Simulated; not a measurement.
# Pd2Sb2, LDA with spin-orbit coupling: a self-consistent calculation at fixed positions

Program: an electronic-structure code (development build), plane waves with its own PAW datasets. The cell matches entry 9008907 of the Crystallography Open Database, at 0.989 times its volume per atom.

## Input

Lengths are in Å, energies in eV and positions fractional. Keys for the starting density, mixing and convergence are left out.

```yaml
crystal:
  lattice:
    - [4.05465818, 0.0, 0.0]
    - [-2.02732909, 3.51143361, 0.0]
    - [0.0, 0.0, 5.56095871]
  atoms:
    - { symbol: Pd, position: [0.0, 0.0, 0.0], spin: 1, spin_axis: [0.0, 0.0, 1.0] }
    - { symbol: Pd, position: [0.0, 0.0, 0.5], spin: 1, spin_axis: [0.0, 0.0, 1.0] }
    - { symbol: Sb, position: [0.33333, 0.66667, 0.25] }
    - { symbol: Sb, position: [0.66666, 0.33333, 0.75] }
kpoints:
  mp_grid: { grid: [5, 5, 3], shift: [0.0, 0.0, 0.5] }
magnetization:
  noncollinear: true
  spin_orbit: true
scf:
  occupations: { method: fermi_dirac }
hamiltonian:
  pseudopotentials: { kind: paw_fr }
  xc: lda
basis:
  ecutwfc: 420
```

## Result

- Free energy: -26371.3238 eV per cell, -6592.8310 eV per atom (its zero depends on the PAW datasets)
- Energy extrapolated to zero smearing: -26371.2992 eV per cell
- Valence electrons: 66
- k-points at the start of the run: 10
- Spin: spinor wavefunctions, with every site's spin moment under 0.01 μB

Electrons near each atom are the smooth valence density's integral over a sphere (radii in Å: Pd 1.40, Sb 1.40). The spheres may overlap, only waves up to 11 Å⁻¹ are summed, and the values aren't ionic charges.

| Atom | Electrons |
|---|---|
| Pd 1 | 17.51 |
| Pd 2 | 17.51 |
| Sb 3 | 13.20 |
| Sb 4 | 13.20 |

Long-wave Fourier components of the smooth valence density, as its integral over the cell times exp(-iG·r), in electrons:

| h k l | d, Å | Re | Im |
|---|---|---|---|
| 0 1 0 | 3.511 | 16.0 | 0.00 |
| 1 0 0 | 3.511 | 16.0 | 0.00 |
| 1 -1 0 | 3.511 | 16.0 | 0.00 |
| 0 1 1 | 2.969 | 15.2 | 0.00 |
| 0 1 -1 | 2.969 | -15.2 | 0.00 |
| 1 0 1 | 2.969 | -15.2 | 0.00 |
| 1 0 -1 | 2.969 | 15.2 | 0.00 |
| 1 -1 1 | 2.969 | 15.2 | 0.00 |
| 1 -1 -1 | 2.969 | -15.2 | 0.00 |
| 0 0 2 | 2.780 | 5.29 | 0.00 |
| 0 1 2 | 2.180 | 23.1 | 0.00 |
| 0 1 -2 | 2.180 | 23.1 | 0.00 |
| 1 0 2 | 2.180 | 23.1 | 0.00 |
| 1 0 -2 | 2.180 | 23.1 | 0.00 |

This state isn't known to be the ground state.
